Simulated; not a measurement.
# Pb2Rb2F2, r2SCAN: a self-consistent calculation at fixed positions

Program: an electronic-structure code (development build), plane waves with its own PAW datasets. The cell is a known structure type with other elements put in, at an estimated volume. It was generated, and needn't be a real material.

## Input

Lengths are in Å, energies in eV and positions fractional. Keys for the starting density, mixing and convergence are left out.

```yaml
crystal:
  lattice:
    - [4.277473, 0.0, 0.0]
    - [0.0, 4.277473, 0.0]
    - [0.0, 0.0, 8.883221]
  atoms:
    - { symbol: Pb, position: [0.25, 0.25, 0.16392] }
    - { symbol: Pb, position: [0.75, 0.75, 0.83608] }
    - { symbol: Rb, position: [0.25, 0.25, 0.66297] }
    - { symbol: Rb, position: [0.75, 0.75, 0.33703] }
    - { symbol: F, position: [0.75, 0.25, 0.0] }
    - { symbol: F, position: [0.25, 0.75, 0.0] }
kpoints:
  mp_grid: { grid: [4, 4, 2], shift: [0.0, 0.0, 0.0] }
magnetization:
  spin_polarized: false
scf:
  occupations: { method: methfessel_paxton, width: 0.2539 }
  lower_state_search: "off"
hamiltonian:
  pseudopotentials: { kind: paw }
  xc: r2scan
basis:
  ecutwfc: 500
```

## Result

- Free energy: -32015.9049 eV per cell, -5335.9842 eV per atom (its zero depends on the PAW datasets)
- Energy extrapolated to zero smearing: -32015.9068 eV per cell
- Valence electrons: 60
- k-points at the start of the run: 12
- Spin: not polarised

Electrons near each atom are the smooth valence density's integral over a sphere (radii in Å: Pb 1.40, Rb 1.40, F 0.96). The spheres may overlap, only waves up to 11 Å⁻¹ are summed, and the values aren't ionic charges.

| Atom | Electrons |
|---|---|
| Pb 1 | 11.90 |
| Pb 2 | 11.90 |
| Rb 3 | 7.51 |
| Rb 4 | 7.51 |
| F 5 | 6.66 |
| F 6 | 6.66 |

Long-wave Fourier components of the smooth valence density, as its integral over the cell times exp(-iG·r), in electrons:

| h k l | d, Å | Re | Im |
|---|---|---|---|
| 0 0 1 | 8.883 | 18.6 | 0.00 |
| 0 0 2 | 4.442 | -2.55 | 0.00 |
| 0 1 1 | 3.854 | -6.76 | 0.00 |
| 0 1 -1 | 3.854 | 6.76 | 0.00 |
| 1 0 1 | 3.854 | -6.76 | 0.00 |
| 1 0 -1 | 3.854 | 6.76 | 0.00 |
| 0 1 2 | 3.081 | -21.0 | 0.00 |
| 0 1 -2 | 3.081 | 21.0 | 0.00 |
| 1 0 2 | 3.081 | -21.0 | 0.00 |
| 1 0 -2 | 3.081 | 21.0 | 0.00 |
| 1 1 0 | 3.025 | -12.3 | 0.00 |
| 1 -1 0 | 3.025 | 12.3 | 0.00 |
| 0 0 3 | 2.961 | 4.46 | 0.00 |
| 1 1 1 | 2.863 | 7.54 | 0.00 |

This state isn't known to be the ground state.
